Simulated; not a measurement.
# Mn2S8Cr4, r2SCAN: a self-consistent calculation at fixed positions

Program: an electronic-structure code (development build), plane waves with its own PAW datasets. The cell is a crystal's, with a point defect. It was generated, and needn't be a real material.

## Input

Lengths are in Å, energies in eV and positions fractional. Keys for the starting density, mixing and convergence are left out.

```yaml
crystal:
  lattice:
    - [0.008327, 4.997572, 4.979781]
    - [4.992251, -0.002872, 4.990981]
    - [4.974373, 4.990893, 0.015006]
  atoms:
    - { symbol: Mn, position: [0.015965, 0.99702, 0.003613], spin: 4.5 }
    - { symbol: S, position: [0.240154, 0.292255, 0.232363] }
    - { symbol: Cr, position: [0.628985, 0.628093, 0.630606], spin: -3.0 }
    - { symbol: Cr, position: [0.150535, 0.606544, 0.601909], spin: -3.0 }
    - { symbol: Cr, position: [0.608903, 0.621381, 0.11726], spin: -3.0 }
    - { symbol: Cr, position: [0.61326, 0.134663, 0.64453], spin: -3.0 }
    - { symbol: S, position: [0.381392, 0.390025, 0.362148] }
    - { symbol: S, position: [0.442445, 0.845177, 0.862503] }
    - { symbol: S, position: [0.364681, 0.390874, 0.842371] }
    - { symbol: Mn, position: [0.864984, 0.417285, 0.835772], spin: 4.5 }
    - { symbol: S, position: [0.819203, 0.415531, 0.380295] }
    - { symbol: S, position: [0.880201, 0.87424, 0.847526] }
    - { symbol: S, position: [0.369255, 0.856275, 0.405755] }
    - { symbol: S, position: [0.887926, 0.84711, 0.386907] }
kpoints:
  mp_grid: { grid: [3, 3, 3], shift: [0.5, 0.0, 0.5] }
magnetization:
  spin_polarized: true
scf:
  occupations: { method: fermi_dirac }
hamiltonian:
  pseudopotentials: { kind: paw }
  xc: r2scan
basis:
  ecutwfc: 500
```

## Result

- Free energy: -28589.5612 eV per cell, -2042.1115 eV per atom (its zero depends on the PAW datasets)
- Energy extrapolated to zero smearing: -28589.4864 eV per cell
- Valence electrons: 134
- k-points at the start of the run: 14
- Spin: collinear
- Total spin moment of the cell: about -13.0 μB

Electrons near each atom are the smooth valence density's integral over a sphere (radii in Å: Mn 1.40, S 1.32, Cr 1.40). The spheres may overlap, only waves up to 11 Å⁻¹ are summed, and the values aren't ionic charges. The spin moments are the program's own, from other spheres that don't overlap.

| Atom | Electrons | Spin moment, μB |
|---|---|---|
| Mn 1 | 14.27 | -3.80 |
| S 2 | 5.35 | 0.12 |
| Cr 3 | 13.72 | -2.67 |
| Cr 4 | 13.66 | -2.68 |
| Cr 5 | 13.65 | -2.69 |
| Cr 6 | 13.38 | -2.77 |
| S 7 | 5.62 | 0.04 |
| S 8 | 5.73 | 0.03 |
| S 9 | 5.56 | 0.08 |
| Mn 10 | 14.55 | 3.19 |
| S 11 | 5.46 | 0.07 |
| S 12 | 5.41 | 0.07 |
| S 13 | 5.38 | 0.04 |
| S 14 | 5.53 | 0.04 |

Long-wave Fourier components of the smooth valence density, as the integral over the cell of the density times exp(-iG·r), in electrons:

| h k l | d, Å | Re | Im |
|---|---|---|---|
| 0 1 0 | 5.768 | -18.2 | 11.6 |
| 1 1 1 | 5.763 | 3.16 | -23.4 |
| 1 0 0 | 5.750 | -3.06 | 17.5 |
| 0 0 1 | 5.740 | -1.85 | 23.1 |
| 1 0 1 | 4.996 | 1.88 | 6.09 |
| 0 1 1 | 4.979 | 11.9 | -8.05 |
| 1 1 0 | 4.978 | 7.74 | -8.17 |
| 1 -1 0 | 3.530 | 8.06 | -1.79 |
| 1 2 1 | 3.530 | 6.04 | 7.63 |
| 2 1 1 | 3.527 | 22.5 | 3.97 |
| 0 1 -1 | 3.525 | 7.70 | 2.09 |
| 1 1 2 | 3.523 | 21.9 | -2.20 |
| 1 0 -1 | 3.511 | 22.8 | 2.18 |
| 1 -1 1 | 3.013 | 21.6 | -22.2 |

This state isn't known to be the ground state.
